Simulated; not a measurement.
# Tm2B2Al, r2SCAN +U: a self-consistent calculation at fixed positions

Program: an electronic-structure code (development build), plane waves with its own PAW datasets. The cell is a known structure type with other elements put in, then strained and with its atoms displaced. It was generated, and needn't be a real material.

## Input

Lengths are in Å, energies in eV and positions fractional. Keys for the starting density, mixing and convergence are left out.

```yaml
crystal:
  lattice:
    - [-0.012572, 0.030279, 3.730227]
    - [4.004264, -2.694148, 1.829973]
    - [3.950708, 2.596703, -1.856651]
  atoms:
    - { symbol: Tm, position: [0.458566, 0.730088, 0.702492], spin: 2.0 }
    - { symbol: Tm, position: [0.497986, 0.326023, 0.274948], spin: -2.0 }
    - { symbol: B, position: [0.80355, 0.683495, 0.316066], spin: 0.0 }
    - { symbol: B, position: [0.228291, 0.302571, 0.723225], spin: 0.0 }
    - { symbol: Al, position: [0.983966, 0.009931, 0.989759], spin: 0.0 }
kpoints:
  mp_grid: { grid: [6, 4, 4], shift: [0.5, 0.5, 0.0] }
magnetization:
  spin_polarized: true
scf:
  occupations: { method: fermi_dirac }
hamiltonian:
  pseudopotentials: { kind: paw }
  xc: r2scan
  hubbard:
    projectors: all-electron-ortho-atomic
    sites: [{ species: Tm, l: f, u_eff: 5.57 }]
basis:
  ecutwfc: 500
```

## Result

- Free energy: -26699.3015 eV per cell, -5339.8603 eV per atom (its zero depends on the PAW datasets)
- Energy extrapolated to zero smearing: -26699.2597 eV per cell
- Valence electrons: 55
- k-points at the start of the run: 48
- Spin: collinear
- Total spin moment of the cell: about 0.0 μB

Electrons near each atom are the smooth valence density's integral over a sphere (radii in Å: Tm 1.40, B 1.15, Al 1.40). The spheres may overlap, only waves up to 11 Å⁻¹ are summed, and the values aren't ionic charges. The spin moments are the program's own, from other spheres that don't overlap.

| Atom | Electrons | Spin moment, μB |
|---|---|---|
| Tm 1 | 20.85 | 2.02 |
| Tm 2 | 20.86 | -2.02 |
| B 3 | 2.63 | 0.00 |
| B 4 | 2.66 | 0.00 |
| Al 5 | 2.28 | 0.00 |

Long-wave Fourier components of the smooth valence density, as its integral over the cell times exp(-iG·r), in electrons:

| h k l | d, Å | Re | Im |
|---|---|---|---|
| 0 1 0 | 4.473 | -11.1 | 1.81 |
| 0 0 1 | 4.372 | -8.15 | -0.34 |
| 0 1 1 | 3.977 | -25.7 | 2.97 |
| 1 0 -1 | 3.385 | 0.85 | 0.16 |
| 1 1 0 | 3.369 | 11.2 | -0.30 |
| 1 0 0 | 3.077 | -29.8 | -4.27 |
| 1 1 -1 | 3.031 | -28.7 | 3.46 |
| 0 1 -1 | 2.660 | 26.3 | -7.45 |
| 1 -1 -1 | 2.457 | 25.0 | 5.95 |
| 1 2 0 | 2.421 | 20.6 | -4.28 |
| 1 1 1 | 2.411 | 21.6 | 0.61 |
| 1 0 -2 | 2.400 | 25.9 | -0.03 |
| 0 2 1 | 2.396 | 18.3 | -5.48 |
| 0 1 2 | 2.350 | 17.8 | -0.54 |

This state isn't known to be the ground state. An open f shell has many self-consistent states, and a run often ends in a higher one.
